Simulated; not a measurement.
# PbPd2Lu, PBE +U with spin-orbit coupling: a self-consistent calculation at fixed positions

Program: an electronic-structure code (development build), plane waves with its own PAW datasets. The cell is a known structure type with other elements put in, at an estimated volume. It was generated, and needn't be a real material.

## Input

Lengths are in Å, energies in eV and positions fractional. Keys for the starting density, mixing and convergence are left out.

```yaml
crystal:
  lattice:
    - [0.0, 3.3438046, 3.3438046]
    - [3.3438046, 0.0, 3.3438046]
    - [3.3438046, 3.3438046, 0.0]
  atoms:
    - { symbol: Pb, position: [0.0, 0.0, 0.0] }
    - { symbol: Pd, position: [0.25, 0.25, 0.25], spin: 1, spin_axis: [0.70711, 0.70711, 0.0] }
    - { symbol: Pd, position: [0.75, 0.75, 0.75], spin: 1, spin_axis: [0.70711, 0.70711, 0.0] }
    - { symbol: Lu, position: [0.5, 0.5, 0.5] }
kpoints:
  mp_grid: { grid: [5, 5, 5], shift: [0.0, 0.0, 0.0] }
magnetization:
  noncollinear: true
  spin_orbit: true
scf:
  occupations: { method: fermi_dirac }
hamiltonian:
  pseudopotentials: { kind: paw_fr }
  xc: pbe
  hubbard:
    projectors: all-electron-ortho-atomic
    sites: [{ species: Pd, l: d, u_eff: 3.37 }]
basis:
  ecutwfc: 420
```

## Result

- Free energy: -40645.1783 eV per cell, -10161.2946 eV per atom (its zero depends on the PAW datasets)
- Energy extrapolated to zero smearing: -40645.1501 eV per cell
- Valence electrons: 75
- k-points at the start of the run: 27
- Spin: spinor wavefunctions, with every site's spin moment under 0.01 μB

Electrons near each atom are the smooth valence density's integral over a sphere (radii in Å: Pb 1.40, Pd 1.40, Lu 1.40). The spheres may overlap, only waves up to 11 Å⁻¹ are summed, and the values aren't ionic charges.

| Atom | Electrons |
|---|---|
| Pb 1 | 12.21 |
| Pd 2 | 17.45 |
| Pd 3 | 17.45 |
| Lu 4 | 22.91 |

Eigenvalues of the Hubbard occupation matrices (spin and orbital together):

- Pd 2 4d: 0.94 0.94 0.94 0.94 0.94 0.94 0.96 0.96 0.96 0.96
- Pd 3 4d: 0.94 0.94 0.94 0.94 0.94 0.94 0.96 0.96 0.96 0.96

Long-wave Fourier components of the smooth valence density, as its integral over the cell times exp(-iG·r), in electrons:

| h k l | d, Å | Re | Im |
|---|---|---|---|
| 0 0 1 | 3.861 | -10.1 | 0.00 |
| 0 1 0 | 3.861 | -10.1 | 0.00 |
| 1 0 0 | 3.861 | -10.1 | 0.00 |
| 1 1 1 | 3.861 | -10.1 | 0.00 |
| 0 1 1 | 3.344 | 1.14 | 0.00 |
| 1 0 1 | 3.344 | 1.14 | 0.00 |
| 1 1 0 | 3.344 | 1.14 | 0.00 |
| 0 1 -1 | 2.364 | 38.7 | 0.00 |
| 1 0 -1 | 2.364 | 38.7 | 0.00 |
| 1 1 2 | 2.364 | 38.7 | 0.00 |
| 1 2 1 | 2.364 | 38.7 | 0.00 |
| 1 -1 0 | 2.364 | 38.7 | 0.00 |
| 2 1 1 | 2.364 | 38.7 | 0.00 |
| 0 1 2 | 2.016 | -8.35 | 0.00 |

This state isn't known to be the ground state.
